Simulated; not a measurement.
# Zn6P4, r2SCAN: a self-consistent calculation at fixed positions

Program: an electronic-structure code (development build), plane waves with its own PAW datasets. The cell is strained, with displaced atoms. It was generated, and needn't be a real material.

## Input

Lengths are in Å, energies in eV and positions fractional. Keys for the starting density, mixing and convergence are left out.

```yaml
crystal:
  lattice:
    - [5.87624, 0.131216, -0.063994]
    - [0.131216, 5.518314, 0.007006]
    - [-0.063994, 0.007006, 5.99923]
  atoms:
    - { symbol: Zn, position: [0.980869, 0.533019, 0.5048] }
    - { symbol: Zn, position: [0.989731, 0.463018, 0.053345] }
    - { symbol: Zn, position: [0.451082, 0.99567, 0.420868] }
    - { symbol: Zn, position: [0.033008, 0.987819, 0.504577] }
    - { symbol: Zn, position: [0.504372, 0.02443, 0.027596] }
    - { symbol: Zn, position: [0.464187, 0.513681, 0.011374] }
    - { symbol: P, position: [0.295651, 0.201403, 0.194915] }
    - { symbol: P, position: [0.196391, 0.741821, 0.723521] }
    - { symbol: P, position: [0.736018, 0.739026, 0.247534] }
    - { symbol: P, position: [0.789928, 0.283221, 0.707784] }
kpoints:
  mp_grid: { grid: [3, 3, 3], shift: [0.5, 0.0, 0.0] }
magnetization:
  spin_polarized: false
scf:
  occupations: { method: fermi_dirac, width: 0.0919 }
  lower_state_search: "off"
hamiltonian:
  pseudopotentials: { kind: paw }
  xc: r2scan
total_charge: -2
basis:
  ecutwfc: 500
```

## Result

- Free energy: -22970.4953 eV per cell, -2297.0495 eV per atom (its zero depends on the PAW datasets)
- Energy extrapolated to zero smearing: -22970.4393 eV per cell
- Valence electrons: 94
- k-points at the start of the run: 14
- Spin: not polarised

Electrons near each atom are the smooth valence density's integral over a sphere (radii in Å: Zn 1.40, P 1.39). The spheres may overlap, only waves up to 11 Å⁻¹ are summed, and the values aren't ionic charges.

| Atom | Electrons |
|---|---|
| Zn 1 | 11.86 |
| Zn 2 | 11.39 |
| Zn 3 | 11.88 |
| Zn 4 | 11.75 |
| Zn 5 | 12.00 |
| Zn 6 | 11.43 |
| P 7 | 5.76 |
| P 8 | 4.91 |
| P 9 | 4.78 |
| P 10 | 4.63 |

Long-wave Fourier components of the smooth valence density, as its integral over the cell times exp(-iG·r), in electrons:

| h k l | d, Å | Re | Im |
|---|---|---|---|
| 0 0 1 | 5.998 | 0.20 | -10.5 |
| 1 0 0 | 5.870 | 1.29 | -5.33 |
| 0 1 0 | 5.514 | 0.27 | 0.37 |
| 1 0 -1 | 4.242 | -20.6 | -6.25 |
| 1 0 1 | 4.151 | -22.5 | 7.90 |
| 1 1 0 | 4.115 | -18.7 | -4.06 |
| 0 1 1 | 4.066 | -17.9 | -10.2 |
| 0 1 -1 | 4.053 | -16.4 | -2.45 |
| 1 -1 0 | 3.930 | -19.0 | -7.37 |
| 1 1 -1 | 3.414 | -0.11 | -13.0 |
| 1 1 1 | 3.373 | -4.34 | 19.7 |
| 1 -1 -1 | 3.313 | 1.73 | 10.5 |
| 1 -1 1 | 3.262 | -0.69 | 9.93 |
| 0 0 2 | 2.999 | 37.8 | -6.12 |

This state isn't known to be the ground state.
